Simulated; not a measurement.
# Al4O8H4, a composed functional: a self-consistent calculation at fixed positions

Program: an electronic-structure code (development build), plane waves with its own PAW datasets. The cell is strained, with displaced atoms. It was generated, and needn't be a real material.

## Input

Lengths are in Å, energies in eV and positions fractional. Keys for the starting density, mixing and convergence are left out.

```yaml
crystal:
  lattice:
    - [4.485606, 0.03349, 0.056617]
    - [0.071895, 9.644148, 0.071795]
    - [0.036671, 0.021661, 2.810049]
  atoms:
    - { symbol: Al, position: [0.0095, 0.851453, 0.235333] }
    - { symbol: Al, position: [0.948062, 0.1414, 0.75584] }
    - { symbol: Al, position: [0.539491, 0.644116, 0.733575] }
    - { symbol: Al, position: [0.451337, 0.349868, 0.24865] }
    - { symbol: O, position: [0.745899, 0.20829, 0.230998] }
    - { symbol: O, position: [0.279727, 0.800546, 0.735531] }
    - { symbol: O, position: [0.178248, 0.309127, 0.775836] }
    - { symbol: O, position: [0.801015, 0.700595, 0.321305] }
    - { symbol: O, position: [0.182034, 0.060571, 0.262133] }
    - { symbol: O, position: [0.766133, 0.946784, 0.691392] }
    - { symbol: O, position: [0.731296, 0.447431, 0.721786] }
    - { symbol: O, position: [0.303336, 0.553223, 0.257939] }
    - { symbol: H, position: [0.425133, 0.097597, 0.289882] }
    - { symbol: H, position: [0.585282, 0.904414, 0.733167] }
    - { symbol: H, position: [0.879711, 0.406062, 0.749773] }
    - { symbol: H, position: [0.103337, 0.599329, 0.251199] }
kpoints:
  mp_grid: { grid: [4, 2, 6], shift: [0.0, 0.5, 0.0] }
magnetization:
  spin_polarized: false
scf:
  occupations: { method: fermi_dirac }
  lower_state_search: "off"
hamiltonian:
  pseudopotentials: { kind: paw }
  xc: { exchange: rpw86, correlation: pbe }
basis:
  ecutwfc: 420
```

## Result

- Free energy: -6855.8012 eV per cell, -428.4876 eV per atom (its zero depends on the PAW datasets)
- Energy extrapolated to zero smearing: -6855.8012 eV per cell
- Valence electrons: 64
- k-points at the start of the run: 24
- Spin: not polarised

Electrons near each atom are the smooth valence density's integral over a sphere (radii in Å: Al 1.40, O 0.95, H 0.66). The spheres may overlap, only waves up to 11 Å⁻¹ are summed, and the values aren't ionic charges.

| Atom | Electrons |
|---|---|
| Al 1 | 3.69 |
| Al 2 | 4.13 |
| Al 3 | 3.67 |
| Al 4 | 3.18 |
| O 5 | 5.93 |
| O 6 | 5.85 |
| O 7 | 5.85 |
| O 8 | 5.93 |
| O 9 | 5.87 |
| O 10 | 6.03 |
| O 11 | 6.13 |
| O 12 | 5.97 |
| H 13 | 0.69 |
| H 14 | 1.21 |
| H 15 | 1.75 |
| H 16 | 0.99 |

Long-wave Fourier components of the smooth valence density, as its integral over the cell times exp(-iG·r), in electrons:

| h k l | d, Å | Re | Im |
|---|---|---|---|
| 0 1 0 | 9.643 | -0.67 | -0.19 |
| 0 2 0 | 4.821 | -1.45 | 0.59 |
| 1 0 0 | 4.484 | 3.20 | 1.40 |
| 1 1 0 | 4.089 | 4.37 | -1.92 |
| 1 -1 0 | 4.043 | 3.07 | 2.56 |
| 1 2 0 | 3.308 | -3.31 | -0.36 |
| 1 -2 0 | 3.260 | -0.41 | 0.38 |
| 0 3 0 | 3.214 | 0.18 | -0.49 |
| 0 0 1 | 2.809 | -4.16 | 0.13 |
| 0 1 1 | 2.708 | -1.21 | -3.80 |
| 0 1 -1 | 2.686 | 0.02 | -3.22 |
| 1 3 0 | 2.631 | 3.56 | -1.09 |
| 1 -3 0 | 2.595 | 6.01 | 2.18 |
| 0 2 1 | 2.443 | -20.9 | 0.49 |

This state isn't known to be the ground state.
